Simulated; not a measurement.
# Pt4Al4Cs2, PBE: a self-consistent calculation at fixed positions

Program: an electronic-structure code (development build), plane waves with its own PAW datasets. The cell is a known structure type with other elements put in, at an estimated volume. It was generated, and needn't be a real material.

## Input

Lengths are in Å, energies in eV and positions fractional. Keys for the starting density, mixing and convergence are left out.

```yaml
crystal:
  lattice:
    - [4.429841, 0.0, 0.0]
    - [0.0, 4.429841, 0.0]
    - [0.0, 0.0, 10.39207]
  atoms:
    - { symbol: Pt, position: [0.0, 0.0, 0.0] }
    - { symbol: Pt, position: [0.5, 0.5, 0.0] }
    - { symbol: Al, position: [0.0, 0.0, 0.5] }
    - { symbol: Al, position: [0.5, 0.5, 0.5] }
    - { symbol: Pt, position: [0.0, 0.5, 0.376] }
    - { symbol: Pt, position: [0.5, 0.0, 0.624] }
    - { symbol: Al, position: [0.0, 0.5, 0.131] }
    - { symbol: Al, position: [0.5, 0.0, 0.869] }
    - { symbol: Cs, position: [0.0, 0.5, 0.744] }
    - { symbol: Cs, position: [0.5, 0.0, 0.256] }
kpoints:
  mp_grid: { grid: [4, 4, 2], shift: [0.0, 0.0, 0.5] }
magnetization:
  spin_polarized: false
scf:
  occupations: { method: fermi_dirac }
  lower_state_search: "off"
hamiltonian:
  pseudopotentials: { kind: paw }
  xc: pbe
basis:
  ecutwfc: 420
```

## Result

- Free energy: -63587.1358 eV per cell, -6358.7136 eV per atom (its zero depends on the PAW datasets)
- Energy extrapolated to zero smearing: -63587.0527 eV per cell
- Valence electrons: 102
- k-points at the start of the run: 6
- Spin: not polarised

Electrons near each atom are the smooth valence density's integral over a sphere (radii in Å: Pt 1.40, Al 1.40, Cs 1.40). The spheres may overlap, only waves up to 11 Å⁻¹ are summed, and the values aren't ionic charges.

| Atom | Electrons |
|---|---|
| Pt 1 | 16.98 |
| Pt 2 | 16.98 |
| Al 3 | 2.25 |
| Al 4 | 2.25 |
| Pt 5 | 17.17 |
| Pt 6 | 17.17 |
| Al 7 | 2.29 |
| Al 8 | 2.29 |
| Cs 9 | 6.79 |
| Cs 10 | 6.79 |

Long-wave Fourier components of the smooth valence density, as its integral over the cell times exp(-iG·r), in electrons:

| h k l | d, Å | Re | Im |
|---|---|---|---|
| 0 0 1 | 10.392 | 7.66 | 0.00 |
| 0 0 2 | 5.196 | 21.8 | 0.00 |
| 0 1 1 | 4.075 | 0.00 | 11.3 |
| 0 1 -1 | 4.075 | 0.00 | -11.3 |
| 1 0 1 | 4.075 | 0.00 | -11.3 |
| 1 0 -1 | 4.075 | 0.00 | 11.3 |
| 0 0 3 | 3.464 | 39.4 | 0.00 |
| 0 1 2 | 3.371 | 0.00 | -22.0 |
| 0 1 -2 | 3.371 | 0.00 | 22.0 |
| 1 0 2 | 3.371 | 0.00 | 22.0 |
| 1 0 -2 | 3.371 | 0.00 | -22.0 |
| 1 1 0 | 3.132 | -6.64 | 0.00 |
| 1 -1 0 | 3.132 | -6.64 | 0.00 |
| 1 1 1 | 2.999 | 35.8 | 0.00 |

This state isn't known to be the ground state.
